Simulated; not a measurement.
# Li2VO2, a composed functional: a self-consistent calculation at fixed positions

Program: an electronic-structure code (development build), plane waves with its own PAW datasets. The cell is a known structure type with other elements put in, at an estimated volume. It was generated, and needn't be a real material.

## Input

Lengths are in Å, energies in eV and positions fractional. Keys for the starting density, mixing and convergence are left out.

```yaml
crystal:
  lattice:
    - [0.0, 2.909897, 0.0]
    - [3.721809, 0.0, 0.0]
    - [1.860905, 1.454949, -4.773617]
  atoms:
    - { symbol: Li, position: [0.2869, 0.7869, 0.4262] }
    - { symbol: Li, position: [0.7131, 0.2131, 0.5738] }
    - { symbol: V, position: [0.0, 0.5, 0.0], spin: 2.0 }
    - { symbol: O, position: [0.3578, 0.3578, 0.2844] }
    - { symbol: O, position: [0.6422, 0.6422, 0.7156] }
kpoints:
  mp_grid: { grid: [4, 3, 2], shift: [0, 0, 0] }
magnetization:
  spin_polarized: true
scf:
  occupations: { method: fermi_dirac }
hamiltonian:
  pseudopotentials: { kind: paw }
  xc: { preset: r2scan0, exx: 0.13 }
basis:
  ecutwfc: 500
```

## Result

The hybrid ran on the mesh above. Its free energy and density were then corrected to a 6×5×4 mesh, by adding the change that an r2SCAN run showed between the two meshes.

- Free energy: -4468.2221 eV per cell, -893.6444 eV per atom (its zero depends on the PAW datasets)
- Valence electrons: 31
- k-points at the start of the run: 14
- Spin: collinear
- Total spin moment of the cell: about 2.4 μB

Electrons near each atom are the smooth valence density's integral over a sphere (radii in Å: Li 1.40, V 1.40, O 0.95). The spheres may overlap, only waves up to 11 Å⁻¹ are summed, and the values aren't ionic charges. The spin moments are the program's own, from other spheres that don't overlap.

| Atom | Electrons | Spin moment, μB |
|---|---|---|
| Li 1 | 3.66 | 0.00 |
| Li 2 | 3.66 | 0.00 |
| V 3 | 12.58 | 1.88 |
| O 4 | 5.80 | 0.03 |
| O 5 | 5.80 | 0.03 |

Long-wave Fourier components of the smooth valence density, as its integral over the cell times exp(-iG·r), in electrons:

| h k l | d, Å | Re | Im |
|---|---|---|---|
| 0 0 1 | 4.774 | 4.01 | 0.00 |
| 0 1 0 | 3.468 | -14.3 | 0.00 |
| 0 1 1 | 3.468 | -14.4 | 0.00 |
| 1 0 0 | 2.784 | 1.59 | 0.00 |
| 1 0 1 | 2.784 | 1.59 | 0.00 |
| 0 1 2 | 2.419 | -2.26 | 0.00 |
| 0 1 -1 | 2.419 | -2.18 | 0.00 |
| 0 0 2 | 2.387 | 2.18 | 0.00 |
| 1 -1 0 | 2.292 | -2.68 | 0.00 |
| 1 1 1 | 2.292 | -2.68 | 0.00 |
| 1 0 -1 | 2.147 | 14.4 | 0.00 |
| 1 0 2 | 2.147 | 14.4 | 0.00 |
| 1 1 0 | 2.067 | -4.55 | 0.00 |
| 1 1 2 | 2.067 | -4.68 | 0.00 |

This state isn't known to be the ground state. A hybrid can settle in a wrong state on a partly filled d or f shell, so these values are doubtful.
